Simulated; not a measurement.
# SbCl6Rh2, r2SCAN: a self-consistent calculation at fixed positions

Program: an electronic-structure code (development build), plane waves with its own PAW datasets. The cell is a known structure type with other elements put in, at an estimated volume. It was generated, and needn't be a real material.

## Input

Lengths are in Å, energies in eV and positions fractional. Keys for the starting density, mixing and convergence are left out.

```yaml
crystal:
  lattice:
    - [0.0, 4.650658, 4.650658]
    - [4.650658, 0.0, 4.650658]
    - [4.650658, 4.650658, 0.0]
  atoms:
    - { symbol: Sb, position: [0.0, 0.0, 0.0] }
    - { symbol: Cl, position: [0.7603, 0.2397, 0.2397] }
    - { symbol: Cl, position: [0.2397, 0.7603, 0.2397] }
    - { symbol: Cl, position: [0.2397, 0.7603, 0.7603] }
    - { symbol: Cl, position: [0.7603, 0.2397, 0.7603] }
    - { symbol: Cl, position: [0.2397, 0.2397, 0.7603] }
    - { symbol: Cl, position: [0.7603, 0.7603, 0.2397] }
    - { symbol: Rh, position: [0.25, 0.25, 0.25] }
    - { symbol: Rh, position: [0.75, 0.75, 0.75] }
kpoints:
  mp_grid: { grid: [4, 4, 4], shift: [0.0, 0.0, 0.0] }
magnetization:
  spin_polarized: false
scf:
  occupations: { method: fermi_dirac }
  lower_state_search: "off"
hamiltonian:
  pseudopotentials: { kind: paw }
  xc: r2scan
basis:
  ecutwfc: 500
```

## Result

- Free energy: -25827.1393 eV per cell, -2869.6821 eV per atom (its zero depends on the PAW datasets)
- Energy extrapolated to zero smearing: -25826.8066 eV per cell
- Valence electrons: 91
- k-points at the start of the run: 8
- Spin: not polarised

Electrons near each atom are the smooth valence density's integral over a sphere (radii in Å: Sb 1.40, Cl 1.28, Rh 1.40). The spheres may overlap, only waves up to 11 Å⁻¹ are summed, and the values aren't ionic charges.

| Atom | Electrons |
|---|---|
| Sb 1 | 13.92 |
| Cl 2 | 6.34 |
| Cl 3 | 6.34 |
| Cl 4 | 6.34 |
| Cl 5 | 6.34 |
| Cl 6 | 6.34 |
| Cl 7 | 6.34 |
| Rh 8 | 15.69 |
| Rh 9 | 15.69 |

Long-wave Fourier components of the smooth valence density, as its integral over the cell times exp(-iG·r), in electrons:

| h k l | d, Å | Re | Im |
|---|---|---|---|
| 0 0 1 | 5.370 | 14.3 | 0.00 |
| 0 1 0 | 5.370 | 14.3 | 0.00 |
| 1 0 0 | 5.370 | 14.3 | 0.00 |
| 1 1 1 | 5.370 | 14.3 | 0.00 |
| 0 1 1 | 4.651 | -5.78 | 0.00 |
| 1 0 1 | 4.651 | -5.78 | 0.00 |
| 1 1 0 | 4.651 | -5.78 | 0.00 |
| 0 1 -1 | 3.288 | 24.6 | 0.00 |
| 1 0 -1 | 3.288 | 24.6 | 0.00 |
| 1 1 2 | 3.288 | 24.6 | 0.00 |
| 1 -1 0 | 3.288 | 24.6 | 0.00 |
| 1 2 1 | 3.288 | 24.6 | 0.00 |
| 2 1 1 | 3.288 | 24.6 | 0.00 |
| 1 1 -1 | 2.804 | 7.86 | 0.00 |

This state isn't known to be the ground state.
